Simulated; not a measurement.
# O6Hg3Cs6, PBE: a self-consistent calculation at fixed positions

Program: an electronic-structure code (development build), plane waves with its own PAW datasets. The cell is a slab in vacuum. It was generated, and needn't be a real material.

## Input

Lengths are in Å, energies in eV and positions fractional. Keys for the starting density, mixing and convergence are left out.

```yaml
crystal:
  lattice:
    - [4.342381, 0.0, 0.0]
    - [2.279199, 7.472167, 0.0]
    - [0.0, 0.0, 28.01962743]
  atoms:
    - { symbol: O, position: [0.157208, 0.742749, 0.286126] }
    - { symbol: O, position: [0.040112, 0.922112, 0.44258898] }
    - { symbol: O, position: [0.854759, 0.074758, 0.58155816] }
    - { symbol: O, position: [0.75691, 0.453391, 0.38989219] }
    - { symbol: O, position: [0.722147, 0.610372, 0.55144207] }
    - { symbol: O, position: [0.679496, 0.761362, 0.69602809] }
    - { symbol: Hg, position: [0.915152, 0.205336, 0.41878616] }
    - { symbol: Hg, position: [0.873132, 0.344493, 0.56746294] }
    - { symbol: Hg, position: [0.765963, 0.510451, 0.713874] }
    - { symbol: Cs, position: [0.312584, 0.368013, 0.32620758] }
    - { symbol: Cs, position: [0.236453, 0.54431, 0.47255488] }
    - { symbol: Cs, position: [0.140585, 0.745372, 0.6224382] }
    - { symbol: Cs, position: [0.639768, 0.757073, 0.36139498] }
    - { symbol: Cs, position: [0.53982, 0.975563, 0.51789976] }
    - { symbol: Cs, position: [0.457403, 0.133273, 0.66434767] }
kpoints:
  mp_grid: { grid: [4, 3, 1], shift: [0.5, 0.0, 0.0] }
magnetization:
  spin_polarized: false
scf:
  occupations: { method: fermi_dirac }
hamiltonian:
  pseudopotentials: { kind: paw }
  xc: pbe
basis:
  ecutwfc: 420
efield:
  axis: 3
  dipole_correction: true
```

## Result

- Free energy: -78863.8346 eV per cell, -5257.5890 eV per atom (its zero depends on the PAW datasets)
- Energy extrapolated to zero smearing: -78863.6434 eV per cell
- Valence electrons: 150
- k-points at the start of the run: 6
- Spin: not polarised

Electrons near each atom are the smooth valence density's integral over a sphere (radii in Å: O 0.95, Hg 1.40, Cs 1.40). The spheres may overlap, only waves up to 11 Å⁻¹ are summed, and the values aren't ionic charges.

| Atom | Electrons |
|---|---|
| O 1 | 5.29 |
| O 2 | 5.44 |
| O 3 | 5.53 |
| O 4 | 5.59 |
| O 5 | 5.52 |
| O 6 | 5.54 |
| Hg 7 | 18.64 |
| Hg 8 | 18.64 |
| Hg 9 | 18.67 |
| Cs 10 | 6.71 |
| Cs 11 | 6.70 |
| Cs 12 | 6.73 |
| Cs 13 | 6.74 |
| Cs 14 | 6.75 |
| Cs 15 | 6.70 |

Long-wave Fourier components of the smooth valence density, as its integral over the cell times exp(-iG·r), in electrons:

| h k l | d, Å | Re | Im |
|---|---|---|---|
| 0 0 1 | 28.020 | -103 | 15.2 |
| 0 0 2 | 14.010 | 15.1 | -6.31 |
| 0 0 3 | 9.340 | 24.2 | -11.6 |
| 0 1 0 | 7.472 | -22.6 | -10.2 |
| 0 1 1 | 7.220 | 4.91 | 4.24 |
| 0 1 -1 | 7.220 | 9.94 | 25.9 |
| 0 0 4 | 7.005 | -8.37 | 8.59 |
| 0 1 2 | 6.593 | 19.1 | -15.0 |
| 0 1 -2 | 6.593 | 10.5 | -23.4 |
| 0 1 3 | 5.835 | -14.6 | 13.4 |
| 0 1 -3 | 5.835 | -8.22 | 2.68 |
| 0 0 5 | 5.604 | -0.77 | 13.7 |
| 0 1 4 | 5.110 | -9.90 | 17.1 |
| 0 1 -4 | 5.110 | -8.14 | 8.60 |

This state isn't known to be the ground state.
